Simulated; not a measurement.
# Co, PBE: a self-consistent calculation at fixed positions

Program: an electronic-structure code (development build), plane waves with its own PAW datasets. The system is an isolated atom, molecule or cluster in a periodic box.

## Input

Lengths are in Å, energies in eV and positions fractional. Keys for the starting density, mixing and convergence are left out.

```yaml
crystal:
  lattice:
    - [11.084844, 0.0, 0.0]
    - [0.0, 10.443534, 0.0]
    - [0.0, 0.0, 10.97646]
  atoms:
    - { symbol: Co, position: [0.238146, 0.001948, 0.820792] }
kpoints:
  mp_grid: { grid: [1, 1, 1], shift: [0.0, 0.0, 0.0] }
magnetization:
  spin_polarized: false
scf:
  occupations: { method: cold, width: 0.1236 }
  lower_state_search: "off"
hamiltonian:
  pseudopotentials: { kind: paw }
  xc: pbe
basis:
  ecutwfc: 420
```

## Result

- Free energy: -5119.1942 eV per cell, -5119.1942 eV per atom (its zero depends on the PAW datasets)
- Energy extrapolated to zero smearing: -5119.1540 eV per cell
- Valence electrons: 17
- k-points at the start of the run: 1
- Spin: not polarised

Electrons near each atom are the smooth valence density's integral over a sphere (radii in Å: Co 1.39). The spheres may overlap, only waves up to 11 Å⁻¹ are summed, and the values aren't ionic charges.

| Atom | Electrons |
|---|---|
| Co 1 | 15.77 |

Long-wave Fourier components of the smooth valence density, as its integral over the cell times exp(-iG·r), in electrons:

| h k l | d, Å | Re | Im |
|---|---|---|---|
| 1 0 0 | 11.085 | 1.23 | -16.5 |
| 0 0 1 | 10.976 | 7.10 | 14.9 |
| 0 1 0 | 10.444 | 16.5 | -0.20 |
| 1 0 1 | 7.800 | 15.0 | -5.81 |
| 1 0 -1 | 7.800 | -13.9 | -7.97 |
| 1 1 0 | 7.601 | 1.00 | -16.0 |
| 1 -1 0 | 7.601 | 1.39 | -16.0 |
| 0 1 1 | 7.566 | 7.07 | 14.4 |
| 0 1 -1 | 7.566 | 6.71 | -14.5 |
| 1 1 1 | 6.249 | 14.5 | -5.83 |
| 1 1 -1 | 6.249 | -13.6 | -7.58 |
| 1 -1 1 | 6.249 | 14.6 | -5.47 |
| 1 -1 -1 | 6.249 | -13.5 | -7.91 |
| 2 0 0 | 5.542 | -15.1 | -2.27 |

This state isn't known to be the ground state.
